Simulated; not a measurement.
# Hg2Nd, a composed functional: a self-consistent calculation at fixed positions

Program: an electronic-structure code (development build), plane waves with its own PAW datasets. The cell is a known structure type with other elements put in, at an estimated volume. It was generated, and needn't be a real material.

## Input

Lengths are in Å, energies in eV and positions fractional. Keys for the starting density, mixing and convergence are left out.

```yaml
crystal:
  lattice:
    - [2.528709, 4.379852, 0.0]
    - [-2.528709, 4.379852, 0.0]
    - [0.0, 0.0, 3.650513]
  atoms:
    - { symbol: Hg, position: [0.3333, 0.3334, 0.46] }
    - { symbol: Hg, position: [0.6667, 0.6666, 0.54] }
    - { symbol: Nd, position: [0.0, 0.0, 0.0] }
kpoints:
  mp_grid: { grid: [4, 4, 5], shift: [0.0, 0.0, 0.5] }
magnetization:
  spin_polarized: false
scf:
  occupations: { method: fermi_dirac }
  lower_state_search: "off"
hamiltonian:
  pseudopotentials: { kind: paw }
  xc:
    exchange: { pbe: { weight: 1.0, kappa: 0.507, mu: 0.2683 } }
    correlation: lda
basis:
  ecutwfc: 420
```

## Result

- Free energy: -35362.8729 eV per cell, -11787.6243 eV per atom (its zero depends on the PAW datasets)
- Energy extrapolated to zero smearing: -35362.5986 eV per cell
- Valence electrons: 54
- k-points at the start of the run: 27
- Spin: not polarised

Electrons near each atom are the smooth valence density's integral over a sphere (radii in Å: Hg 1.40, Nd 1.40). The spheres may overlap, only waves up to 11 Å⁻¹ are summed, and the values aren't ionic charges.

| Atom | Electrons |
|---|---|
| Hg 1 | 18.68 |
| Hg 2 | 18.68 |
| Nd 3 | 11.52 |

Long-wave Fourier components of the smooth valence density, as the integral over the cell of the density times exp(-iG·r), in electrons:

| h k l | d, Å | Re | Im |
|---|---|---|---|
| 0 1 0 | 4.380 | -6.48 | 0.00 |
| 1 1 0 | 4.380 | -6.46 | 0.00 |
| 1 0 0 | 4.380 | -6.46 | 0.00 |
| 0 0 1 | 3.651 | -19.9 | 0.00 |
| 0 1 1 | 2.804 | 12.4 | 0.00 |
| 0 1 -1 | 2.804 | 22.6 | 0.00 |
| 1 0 1 | 2.804 | 12.3 | 0.00 |
| 1 0 -1 | 2.804 | 22.5 | 0.00 |
| 1 1 1 | 2.804 | 22.5 | 0.00 |
| 1 1 -1 | 2.804 | 12.3 | 0.00 |
| 1 -1 0 | 2.529 | 26.4 | 0.00 |
| 1 2 0 | 2.529 | 26.4 | 0.00 |
| 2 1 0 | 2.529 | 26.4 | 0.00 |
| 0 2 0 | 2.190 | -4.82 | 0.00 |

A later search on this cell and these settings reached a state 2.3 meV per atom lower, so the state above isn't the ground state. Spin polarisation was switched off, and a magnetic state may lie much lower.
